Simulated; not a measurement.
# RhMn3NO3ZrCa, r2SCAN: a self-consistent calculation at fixed positions

Program: an electronic-structure code (development build), plane waves with its own PAW datasets. The cell is a stack of two films. It was generated, and needn't be a real material.

## Input

Lengths are in Å, energies in eV and positions fractional. Keys for the starting density, mixing and convergence are left out.

```yaml
crystal:
  lattice:
    - [3.86739, 0.043754, 0.037047]
    - [0.043754, 4.00984, -0.023762]
    - [0.080145, -0.051404, 9.007829]
  atoms:
    - { symbol: Rh, position: [0.315846, 0.962225, 0.123814] }
    - { symbol: Mn, position: [0.339812, 0.486876, 0.332208] }
    - { symbol: Mn, position: [0.815557, 0.997276, 0.33352] }
    - { symbol: Mn, position: [0.895394, 0.49331, 0.110232] }
    - { symbol: "N", position: [0.83659, 0.459348, 0.32886] }
    - { symbol: O, position: [0.94395, 0.064245, 0.594852] }
    - { symbol: O, position: [0.447146, 0.535832, 0.580495] }
    - { symbol: O, position: [0.500575, 0.067604, 0.825015] }
    - { symbol: Zr, position: [0.450418, 0.078184, 0.589872] }
    - { symbol: Ca, position: [0.979159, 0.593001, 0.816221] }
kpoints:
  mp_grid: { grid: [5, 5, 2], shift: [0.5, 0.5, 0.5] }
magnetization:
  spin_polarized: false
scf:
  occupations: { method: gaussian, width: 0.0272 }
  lower_state_search: "off"
hamiltonian:
  pseudopotentials: { kind: paw }
  xc: r2scan
basis:
  ecutwfc: 500
```

## Result

- Free energy: -26234.9137 eV per cell, -2623.4914 eV per atom (its zero depends on the PAW datasets)
- Energy extrapolated to zero smearing: -26234.9117 eV per cell
- Valence electrons: 107
- k-points at the start of the run: 25
- Spin: not polarised

Electrons near each atom are the smooth valence density's integral over a sphere (radii in Å: Rh 1.40, Mn 1.40, N 1.02, O 0.95, Zr 1.40, Ca 1.40). The spheres may overlap, only waves up to 11 Å⁻¹ are summed, and the values aren't ionic charges.

| Atom | Electrons |
|---|---|
| Rh 1 | 16.06 |
| Mn 2 | 14.91 |
| Mn 3 | 14.83 |
| Mn 4 | 14.50 |
| N 5 | 5.02 |
| O 6 | 5.87 |
| O 7 | 5.85 |
| O 8 | 5.58 |
| Zr 9 | 11.09 |
| Ca 10 | 8.33 |

Long-wave Fourier components of the smooth valence density, as its integral over the cell times exp(-iG·r), in electrons:

| h k l | d, Å | Re | Im |
|---|---|---|---|
| 0 0 1 | 9.006 | -6.82 | -23.9 |
| 0 0 2 | 4.503 | -12.2 | -8.30 |
| 0 1 0 | 4.009 | 2.48 | -2.14 |
| 1 0 0 | 3.866 | -1.03 | -1.60 |
| 0 1 -1 | 3.679 | -4.85 | 1.63 |
| 0 1 1 | 3.646 | -2.41 | 11.6 |
| 1 0 1 | 3.577 | 9.77 | -7.09 |
| 1 0 -1 | 3.529 | 9.10 | 2.14 |
| 0 1 -2 | 3.012 | 2.83 | 6.15 |
| 0 0 3 | 3.002 | 3.31 | -3.77 |
| 0 1 2 | 2.977 | 1.55 | -8.97 |
| 1 0 2 | 2.961 | -11.3 | -0.77 |
| 1 0 -2 | 2.907 | 5.69 | -3.52 |
| 1 1 0 | 2.814 | -7.31 | 4.08 |

This state isn't known to be the ground state.
